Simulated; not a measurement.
# Br6In2, a composed functional: a self-consistent calculation at fixed positions

Program: an electronic-structure code (development build), plane waves with its own PAW datasets. The cell is a crystal's, with a point defect. It was generated, and needn't be a real material. It carries a charge of -1 e.

## Input

Lengths are in Å, energies in eV and positions fractional. Keys for the starting density, mixing and convergence are left out.

```yaml
crystal:
  lattice:
    - [6.714926, -0.090383, 0.003166]
    - [3.436619, -5.86321, 0.005107]
    - [2.177797, -0.025555, -6.375681]
  atoms:
    - { symbol: Br, position: [0.108802, 0.718054, 0.023133] }
    - { symbol: In, position: [0.7369, 0.398066, 0.931859] }
    - { symbol: Br, position: [0.25743, 0.025301, 0.742557] }
    - { symbol: Br, position: [0.799488, 0.017262, 0.209858] }
    - { symbol: Br, position: [0.925423, 0.680316, 0.829084] }
    - { symbol: Br, position: [0.390466, 0.650483, 0.233602] }
    - { symbol: In, position: [0.070853, 0.333861, 0.276425] }
    - { symbol: Br, position: [0.565291, 0.36911, 0.745925] }
kpoints:
  mp_grid: { grid: [3, 3, 3], shift: [0.0, 0.5, 0.0] }
magnetization:
  spin_polarized: false
scf:
  occupations: { method: cold, width: 0.1544 }
  lower_state_search: "off"
hamiltonian:
  pseudopotentials: { kind: paw }
  xc: { exchange: { pbe: 0.59, rpw86: 0.41 }, correlation: pbesol }
total_charge: -1
basis:
  ecutwfc: 420
```

## Result

- Free energy: -28067.4728 eV per cell, -3508.4341 eV per atom (its zero depends on the PAW datasets)
- Energy extrapolated to zero smearing: -28067.4741 eV per cell
- Valence electrons: 69
- k-points at the start of the run: 14
- Spin: not polarised

Electrons near each atom are the smooth valence density's integral over a sphere (radii in Å: Br 1.40, In 1.40). The spheres may overlap, only waves up to 11 Å⁻¹ are summed, and the values aren't ionic charges.

| Atom | Electrons |
|---|---|
| Br 1 | 6.68 |
| In 2 | 11.98 |
| Br 3 | 6.09 |
| Br 4 | 6.34 |
| Br 5 | 6.33 |
| Br 6 | 6.20 |
| In 7 | 11.28 |
| Br 8 | 6.57 |

Long-wave Fourier components of the smooth valence density, as the integral over the cell of the density times exp(-iG·r), in electrons:

| h k l | d, Å | Re | Im |
|---|---|---|---|
| 0 0 1 | 6.377 | 18.2 | -1.82 |
| 0 1 0 | 5.816 | -13.5 | -6.69 |
| 1 1 0 | 5.638 | 7.76 | -5.75 |
| 1 0 0 | 5.516 | 9.80 | 3.48 |
| 1 1 1 | 4.991 | 10.5 | 4.95 |
| 1 0 1 | 4.909 | -2.61 | 0.55 |
| 0 1 -1 | 4.300 | -5.86 | 2.95 |
| 0 1 1 | 4.295 | -8.82 | 2.58 |
| 1 1 -1 | 3.728 | 6.45 | -3.86 |
| 1 0 -1 | 3.691 | 8.35 | 15.3 |
| 1 2 0 | 3.349 | -14.5 | 7.10 |
| 2 1 1 | 3.300 | 3.07 | 13.1 |
| 1 -1 0 | 3.272 | -5.49 | -3.88 |
| 1 2 1 | 3.196 | 11.7 | -4.80 |

This state isn't known to be the ground state.
